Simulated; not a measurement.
# Co4Sn4Dy4, revPBE: a self-consistent calculation at fixed positions

Program: an electronic-structure code (development build), plane waves with its own PAW datasets. The cell is strained, with displaced atoms. It was generated, and needn't be a real material.

## Input

Lengths are in Å, energies in eV and positions fractional. Keys for the starting density, mixing and convergence are left out.

```yaml
crystal:
  lattice:
    - [7.38227, 0.0393, -0.218773]
    - [0.024966, 4.511514, 0.095243]
    - [-0.228495, 0.156588, 7.347107]
  atoms:
    - { symbol: Co, position: [0.101922, 0.210542, 0.522619] }
    - { symbol: Co, position: [0.331372, 0.657488, 0.040051] }
    - { symbol: Co, position: [0.657191, 0.306053, 0.914873] }
    - { symbol: Co, position: [0.839398, 0.809101, 0.444235] }
    - { symbol: Sn, position: [0.810509, 0.305199, 0.563154] }
    - { symbol: Sn, position: [0.654863, 0.71651, 0.098804] }
    - { symbol: Sn, position: [0.32099, 0.184909, 0.939683] }
    - { symbol: Sn, position: [0.154815, 0.805079, 0.395269] }
    - { symbol: Dy, position: [0.037501, 0.27914, 0.188421] }
    - { symbol: Dy, position: [0.511651, 0.765334, 0.680997] }
    - { symbol: Dy, position: [0.527819, 0.280883, 0.342419] }
    - { symbol: Dy, position: [0.958507, 0.720512, 0.825298] }
kpoints:
  mp_grid: { grid: [3, 4, 3], shift: [0.5, 0.5, 0.5] }
magnetization:
  spin_polarized: false
scf:
  occupations: { method: fermi_dirac }
  lower_state_search: "off"
hamiltonian:
  pseudopotentials: { kind: paw }
  xc: revpbe
basis:
  ecutwfc: 420
```

## Result

- Free energy: -87077.7411 eV per cell, -7256.4784 eV per atom (its zero depends on the PAW datasets)
- Energy extrapolated to zero smearing: -87076.1650 eV per cell
- Valence electrons: 204
- k-points at the start of the run: 18
- Spin: not polarised

Electrons near each atom are the smooth valence density's integral over a sphere (radii in Å: Co 1.39, Sn 1.40, Dy 1.40). The spheres may overlap, only waves up to 11 Å⁻¹ are summed, and the values aren't ionic charges.

| Atom | Electrons |
|---|---|
| Co 1 | 17.22 |
| Co 2 | 16.94 |
| Co 3 | 16.70 |
| Co 4 | 16.94 |
| Sn 5 | 12.86 |
| Sn 6 | 12.56 |
| Sn 7 | 12.58 |
| Sn 8 | 12.80 |
| Dy 9 | 18.15 |
| Dy 10 | 17.96 |
| Dy 11 | 18.09 |
| Dy 12 | 17.92 |

Long-wave Fourier components of the smooth valence density, as its integral over the cell times exp(-iG·r), in electrons:

| h k l | d, Å | Re | Im |
|---|---|---|---|
| 1 0 0 | 7.372 | 3.21 | 8.71 |
| 0 0 1 | 7.332 | -3.72 | -3.93 |
| 1 0 -1 | 5.365 | -12.8 | -5.03 |
| 1 0 1 | 5.047 | -34.2 | -16.7 |
| 0 1 0 | 4.508 | -9.62 | -1.27 |
| 0 1 1 | 3.916 | -36.7 | 6.11 |
| 1 1 0 | 3.868 | 4.75 | -9.38 |
| 1 -1 0 | 3.824 | 11.8 | -3.89 |
| 0 1 -1 | 3.769 | -1.48 | 3.57 |
| 2 0 0 | 3.686 | 18.3 | -12.0 |
| 0 0 2 | 3.666 | 28.0 | 14.4 |
| 1 -1 -1 | 3.490 | -17.4 | 7.88 |
| 1 1 1 | 3.428 | 7.85 | 0.51 |
| 1 1 -1 | 3.414 | -0.67 | 7.55 |

This state isn't known to be the ground state.
